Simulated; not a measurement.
# Pd3LuB, PBE: a self-consistent calculation at fixed positions

Program: an electronic-structure code (development build), plane waves with its own PAW datasets. The cell matches entry 1511229 of the Crystallography Open Database, at 0.973 times its volume per atom.

## Input

Lengths are in Å, energies in eV and positions fractional. Keys for the starting density, mixing and convergence are left out.

```yaml
crystal:
  lattice:
    - [4.052102, 0.0, 0.0]
    - [0.0, 4.052102, 0.0]
    - [0.0, 0.0, 4.052102]
  atoms:
    - { symbol: Pd, position: [0.0, 0.5, 0.5] }
    - { symbol: Pd, position: [0.5, 0.0, 0.5] }
    - { symbol: Pd, position: [0.5, 0.5, 0.0] }
    - { symbol: Lu, position: [0.0, 0.0, 0.0] }
    - { symbol: B, position: [0.5, 0.5, 0.5] }
kpoints:
  mp_grid: { grid: [5, 5, 5], shift: [0.5, 0.5, 0.5] }
magnetization:
  spin_polarized: false
scf:
  occupations: { method: fermi_dirac }
  lower_state_search: "off"
hamiltonian:
  pseudopotentials: { kind: paw }
  xc: pbe
basis:
  ecutwfc: 420
```

## Result

- Free energy: -35808.8561 eV per cell, -7161.7712 eV per atom (its zero depends on the PAW datasets)
- Energy extrapolated to zero smearing: -35808.8076 eV per cell
- Valence electrons: 82
- k-points at the start of the run: 10
- Spin: not polarised

Electrons near each atom are the smooth valence density's integral over a sphere (radii in Å: Pd 1.40, Lu 1.40, B 1.15). The spheres may overlap, only waves up to 11 Å⁻¹ are summed, and the values aren't ionic charges.

| Atom | Electrons |
|---|---|
| Pd 1 | 17.84 |
| Pd 2 | 17.84 |
| Pd 3 | 17.84 |
| Lu 4 | 23.08 |
| B 5 | 3.72 |

Long-wave Fourier components of the smooth valence density, as its integral over the cell times exp(-iG·r), in electrons:

| h k l | d, Å | Re | Im |
|---|---|---|---|
| 0 0 1 | 4.052 | 3.89 | 0.00 |
| 0 1 0 | 4.052 | 3.89 | 0.00 |
| 1 0 0 | 4.052 | 3.89 | 0.00 |
| 0 1 1 | 2.865 | 6.74 | 0.00 |
| 0 1 -1 | 2.865 | 6.74 | 0.00 |
| 1 0 1 | 2.865 | 6.74 | 0.00 |
| 1 0 -1 | 2.865 | 6.74 | 0.00 |
| 1 1 0 | 2.865 | 6.74 | 0.00 |
| 1 -1 0 | 2.865 | 6.74 | 0.00 |
| 1 1 1 | 2.340 | 40.9 | 0.00 |
| 1 1 -1 | 2.340 | 40.9 | 0.00 |
| 1 -1 1 | 2.340 | 40.9 | 0.00 |
| 1 -1 -1 | 2.340 | 40.9 | 0.00 |
| 0 0 2 | 2.026 | 35.8 | 0.00 |

This state isn't known to be the ground state.
